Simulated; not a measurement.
# O2H12B2, a composed functional: a self-consistent calculation at fixed positions

Program: an electronic-structure code (development build), plane waves with its own PAW datasets. The cell is a known structure type with other elements put in, at an estimated volume. It was generated, and needn't be a real material.

## Input

Lengths are in Å, energies in eV and positions fractional. Keys for the starting density, mixing and convergence are left out.

```yaml
crystal:
  lattice:
    - [5.446152, 0.0, 0.0]
    - [0.0, 4.933335, 0.0]
    - [0.0, 0.0, 5.033274]
  atoms:
    - { symbol: O, position: [0.0, 0.235, 0.314] }
    - { symbol: O, position: [0.5, 0.765, 0.814] }
    - { symbol: H, position: [0.0, 0.453, 0.341] }
    - { symbol: H, position: [0.5, 0.547, 0.841] }
    - { symbol: H, position: [0.14, 0.148, 0.397] }
    - { symbol: H, position: [0.36, 0.852, 0.897] }
    - { symbol: H, position: [0.86, 0.148, 0.397] }
    - { symbol: H, position: [0.64, 0.852, 0.897] }
    - { symbol: B, position: [0.0, 0.185, 0.0] }
    - { symbol: B, position: [0.5, 0.815, 0.5] }
    - { symbol: H, position: [0.0, 0.957, 0.94] }
    - { symbol: H, position: [0.5, 0.043, 0.44] }
    - { symbol: H, position: [0.185, 0.264, 0.9] }
    - { symbol: H, position: [0.315, 0.736, 0.4] }
    - { symbol: H, position: [0.815, 0.264, 0.9] }
    - { symbol: H, position: [0.685, 0.736, 0.4] }
kpoints:
  mp_grid: { grid: [4, 4, 4], shift: [0.5, 0.0, 0.5] }
magnetization:
  spin_polarized: false
scf:
  occupations: { method: fermi_dirac }
  lower_state_search: "off"
hamiltonian:
  pseudopotentials: { kind: paw }
  xc: { exchange: { pbe: 0.69, rpw86: 0.31 }, correlation: pbesol }
basis:
  ecutwfc: 420
```

## Result

- Free energy: -1640.4927 eV per cell, -102.5308 eV per atom (its zero depends on the PAW datasets)
- Energy extrapolated to zero smearing: -1640.4335 eV per cell
- Valence electrons: 30
- k-points at the start of the run: 12
- Spin: not polarised

Electrons near each atom are the smooth valence density's integral over a sphere (radii in Å: O 0.95, H 0.66, B 1.15). The spheres may overlap, only waves up to 11 Å⁻¹ are summed, and the values aren't ionic charges.

| Atom | Electrons |
|---|---|
| O 1 | 6.15 |
| O 2 | 6.15 |
| H 3 | 0.78 |
| H 4 | 0.78 |
| H 5 | 1.01 |
| H 6 | 1.01 |
| H 7 | 1.01 |
| H 8 | 1.01 |
| B 9 | 3.75 |
| B 10 | 3.75 |
| H 11 | 0.82 |
| H 12 | 0.82 |
| H 13 | 0.80 |
| H 14 | 0.80 |
| H 15 | 0.80 |
| H 16 | 0.80 |

Long-wave Fourier components of the smooth valence density, as its integral over the cell times exp(-iG·r), in electrons:

| h k l | d, Å | Re | Im |
|---|---|---|---|
| 0 1 0 | 4.933 | 4.37 | 0.00 |
| 1 0 1 | 3.696 | 0.55 | -9.29 |
| 1 0 -1 | 3.696 | 0.55 | 9.29 |
| 1 1 0 | 3.656 | 0.00 | -15.1 |
| 1 -1 0 | 3.656 | 0.00 | 15.1 |
| 0 1 1 | 3.523 | -8.07 | -0.08 |
| 0 1 -1 | 3.523 | 8.07 | -0.08 |
| 1 1 1 | 2.958 | 1.96 | 0.06 |
| 1 1 -1 | 2.958 | 1.96 | -0.06 |
| 1 -1 1 | 2.958 | 1.96 | 0.06 |
| 1 -1 -1 | 2.958 | 1.96 | -0.06 |
| 2 0 0 | 2.723 | 10.8 | 0.00 |
| 0 0 2 | 2.517 | -1.17 | 11.4 |
| 0 2 0 | 2.467 | -9.74 | 0.00 |

This state isn't known to be the ground state.
